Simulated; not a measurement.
# OsMgBa2O6, r2SCAN +U with spin-orbit coupling: a self-consistent calculation at fixed positions

Program: an electronic-structure code (development build), plane waves with its own PAW datasets. The cell is a known structure type with other elements put in, at an estimated volume. It was generated, and needn't be a real material.

## Input

Lengths are in Å, energies in eV and positions fractional. Keys for the starting density, mixing and convergence are left out.

```yaml
crystal:
  lattice:
    - [0.0, 4.03383181, 4.03383181]
    - [4.03383181, 0.0, 4.03383181]
    - [4.03383181, 4.03383181, 0.0]
  atoms:
    - { symbol: Os, position: [0.0, 0.0, 0.0] }
    - { symbol: Mg, position: [0.5, 0.5, 0.5] }
    - { symbol: Ba, position: [0.25, 0.25, 0.25] }
    - { symbol: Ba, position: [0.75, 0.75, 0.75] }
    - { symbol: O, position: [0.760298408, 0.239701592, 0.239701592] }
    - { symbol: O, position: [0.239701592, 0.760298408, 0.760298408] }
    - { symbol: O, position: [0.239701592, 0.760298408, 0.239701592] }
    - { symbol: O, position: [0.760298408, 0.239701592, 0.760298408] }
    - { symbol: O, position: [0.239701592, 0.239701592, 0.760298408] }
    - { symbol: O, position: [0.760298408, 0.760298408, 0.239701592] }
kpoints:
  mp_grid: { grid: [4, 4, 4], shift: [0.0, 0.0, 0.0] }
magnetization:
  noncollinear: true
  spin_orbit: true
scf:
  occupations: { method: gaussian, width: 0.0152 }
hamiltonian:
  pseudopotentials: { kind: paw_fr }
  xc: r2scan
  hubbard:
    projectors: all-electron-ortho-atomic
    sites: [{ species: Os, l: d, u_eff: 3.36 }]
basis:
  ecutwfc: 500
```

## Result

- Free energy: -28617.8828 eV per cell, -2861.7883 eV per atom (its zero depends on the PAW datasets)
- Energy extrapolated to zero smearing: -28617.8828 eV per cell
- Valence electrons: 82
- k-points at the start of the run: 36 (the crystal's symmetry wasn't imposed)
- Spin: spinor wavefunctions, with every site's spin moment under 0.01 μB

Electrons near each atom are the smooth valence density's integral over a sphere (radii in Å: Os 1.40, Mg 1.40, Ba 1.40, O 0.95). The spheres may overlap, only waves up to 11 Å⁻¹ are summed, and the values aren't ionic charges.

| Atom | Electrons |
|---|---|
| Os 1 | 15.71 |
| Mg 2 | 9.52 |
| Ba 3 | 7.40 |
| Ba 4 | 7.40 |
| O 5 | 5.75 |
| O 6 | 5.75 |
| O 7 | 5.75 |
| O 8 | 5.75 |
| O 9 | 5.75 |
| O 10 | 5.75 |

Eigenvalues of the Hubbard occupation matrices (spin and orbital together):

- Os 1 5d: 0.44 0.44 0.44 0.44 0.45 0.45 0.57 0.57 0.95 0.95

Long-wave Fourier components of the smooth valence density, as its integral over the cell times exp(-iG·r), in electrons:

| h k l | d, Å | Re | Im |
|---|---|---|---|
| 0 0 1 | 4.658 | 5.87 | 0.00 |
| 0 1 0 | 4.658 | 5.87 | 0.00 |
| 1 0 0 | 4.658 | 5.87 | 0.00 |
| 1 1 1 | 4.658 | 5.86 | 0.00 |
| 0 1 1 | 4.034 | 19.0 | 0.00 |
| 1 0 1 | 4.034 | 19.0 | 0.00 |
| 1 1 0 | 4.034 | 19.0 | 0.00 |
| 0 1 -1 | 2.852 | 12.9 | 0.00 |
| 1 0 -1 | 2.852 | 12.9 | 0.00 |
| 1 1 2 | 2.852 | 12.8 | 0.00 |
| 1 -1 0 | 2.852 | 12.9 | 0.00 |
| 1 2 1 | 2.852 | 12.8 | 0.00 |
| 2 1 1 | 2.852 | 12.8 | 0.00 |
| 1 1 -1 | 2.433 | 0.03 | 0.00 |

A later search on this cell and these settings reached a state 46 meV per atom lower, so the state above isn't the ground state.
